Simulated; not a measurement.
# MgPbLi2, a composed functional: a self-consistent calculation at fixed positions

Program: an electronic-structure code (development build), plane waves with its own PAW datasets. The cell is a slab in vacuum. It was generated, and needn't be a real material.

## Input

Lengths are in Å, energies in eV and positions fractional. Keys for the starting density, mixing and convergence are left out.

```yaml
crystal:
  lattice:
    - [4.576114, 0.0, 0.0]
    - [2.348682, -4.007441, 0.0]
    - [0.0, 0.0, 20.22923841]
  atoms:
    - { symbol: Mg, position: [0.196825, 0.181282, 0.53569465] }
    - { symbol: Pb, position: [0.537773, 0.541921, 0.42018389] }
    - { symbol: Li, position: [0.539704, 0.592779, 0.57981611] }
    - { symbol: Li, position: [0.842009, 0.915045, 0.45737675] }
kpoints:
  mp_grid: { grid: [5, 5, 1], shift: [0.0, 0.5, 0.0] }
magnetization:
  spin_polarized: false
scf:
  occupations: { method: fermi_dirac, width: 0.0455 }
  lower_state_search: "off"
hamiltonian:
  pseudopotentials: { kind: paw }
  xc: { exchange: slater, correlation: pbe }
efield:
  axis: 3
  dipole_correction: true
basis:
  ecutwfc: 420
```

## Result

- Free energy: -13790.3585 eV per cell, -3447.5896 eV per atom (its zero depends on the PAW datasets)
- Energy extrapolated to zero smearing: -13790.3418 eV per cell
- Valence electrons: 30
- k-points at the start of the run: 13
- Spin: not polarised

Electrons near each atom are the smooth valence density's integral over a sphere (radii in Å: Mg 1.40, Pb 1.40, Li 1.40). The spheres may overlap, only waves up to 11 Å⁻¹ are summed, and the values aren't ionic charges.

| Atom | Electrons |
|---|---|
| Mg 1 | 8.79 |
| Pb 2 | 11.96 |
| Li 3 | 2.48 |
| Li 4 | 2.71 |

Long-wave Fourier components of the smooth valence density, as the integral over the cell of the density times exp(-iG·r), in electrons:

| h k l | d, Å | Re | Im |
|---|---|---|---|
| 0 0 1 | 20.229 | -27.1 | -3.81 |
| 0 0 2 | 10.115 | 19.6 | 6.03 |
| 0 0 3 | 6.743 | -9.98 | -5.76 |
| 0 0 4 | 5.057 | 1.00 | 3.19 |
| 0 0 5 | 4.046 | 5.41 | 0.68 |
| 0 1 0 | 4.007 | -5.68 | -2.50 |
| 1 1 0 | 4.000 | 4.12 | -9.43 |
| 1 0 0 | 3.948 | -7.38 | -2.94 |
| 0 1 1 | 3.931 | 6.93 | 6.61 |
| 0 1 -1 | 3.931 | 1.96 | -1.04 |
| 1 1 1 | 3.924 | -2.73 | 3.99 |
| 1 1 -1 | 3.924 | -3.30 | 13.1 |
| 1 0 1 | 3.875 | 8.94 | 6.82 |
| 1 0 -1 | 3.875 | 3.17 | -0.56 |

This state isn't known to be the ground state.
